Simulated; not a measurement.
# Si6Ag3, PBE: a self-consistent calculation at fixed positions

Program: an electronic-structure code (development build), plane waves with its own PAW datasets. The cell is a known structure type with other elements put in, at an estimated volume. It was generated, and needn't be a real material.

## Input

Lengths are in Å, energies in eV and positions fractional. Keys for the starting density, mixing and convergence are left out.

```yaml
crystal:
  lattice:
    - [4.919329, 0.0, 0.0]
    - [-2.459664, 4.260264, 0.0]
    - [0.0, 0.0, 6.752869]
  atoms:
    - { symbol: Si, position: [0.167, 0.334, 0.5] }
    - { symbol: Si, position: [0.833, 0.167, 0.83333] }
    - { symbol: Si, position: [0.666, 0.833, 0.16667] }
    - { symbol: Si, position: [0.833, 0.666, 0.5] }
    - { symbol: Si, position: [0.167, 0.833, 0.83333] }
    - { symbol: Si, position: [0.334, 0.167, 0.16667] }
    - { symbol: Ag, position: [0.5, 0.0, 0.5] }
    - { symbol: Ag, position: [0.5, 0.5, 0.83333] }
    - { symbol: Ag, position: [0.0, 0.5, 0.16667] }
kpoints:
  mp_grid: { grid: [4, 4, 3], shift: [0.0, 0.0, 0.5] }
magnetization:
  spin_polarized: false
scf:
  occupations: { method: gaussian, width: 0.1408 }
  lower_state_search: "off"
hamiltonian:
  pseudopotentials: { kind: paw }
  xc: pbe
basis:
  ecutwfc: 420
```

## Result

- Free energy: -26581.5246 eV per cell, -2953.5027 eV per atom (its zero depends on the PAW datasets)
- Energy extrapolated to zero smearing: -26581.4979 eV per cell
- Valence electrons: 81
- k-points at the start of the run: 8
- Spin: not polarised

Electrons near each atom are the smooth valence density's integral over a sphere (radii in Å: Si 1.40, Ag 1.40). The spheres may overlap, only waves up to 11 Å⁻¹ are summed, and the values aren't ionic charges.

| Atom | Electrons |
|---|---|
| Si 1 | 3.24 |
| Si 2 | 3.24 |
| Si 3 | 3.24 |
| Si 4 | 3.24 |
| Si 5 | 3.24 |
| Si 6 | 3.24 |
| Ag 7 | 18.25 |
| Ag 8 | 18.26 |
| Ag 9 | 18.26 |

Long-wave Fourier components of the smooth valence density, as its integral over the cell times exp(-iG·r), in electrons:

| h k l | d, Å | Re | Im |
|---|---|---|---|
| 0 1 0 | 4.260 | -13.2 | 0.00 |
| 1 0 0 | 4.260 | -13.2 | 0.00 |
| 1 -1 0 | 4.260 | -13.2 | 0.00 |
| 0 1 1 | 3.603 | -25.0 | 0.00 |
| 0 1 -1 | 3.603 | -25.0 | 0.00 |
| 1 0 1 | 3.603 | 12.5 | -21.7 |
| 1 0 -1 | 3.603 | 12.5 | 21.7 |
| 1 -1 1 | 3.603 | 12.5 | 21.7 |
| 1 -1 -1 | 3.603 | 12.5 | -21.7 |
| 0 1 2 | 2.646 | 21.5 | 0.00 |
| 0 1 -2 | 2.646 | 21.5 | 0.00 |
| 1 0 2 | 2.646 | -10.7 | -18.6 |
| 1 0 -2 | 2.646 | -10.7 | 18.6 |
| 1 -1 2 | 2.646 | -10.7 | 18.6 |

This state isn't known to be the ground state.
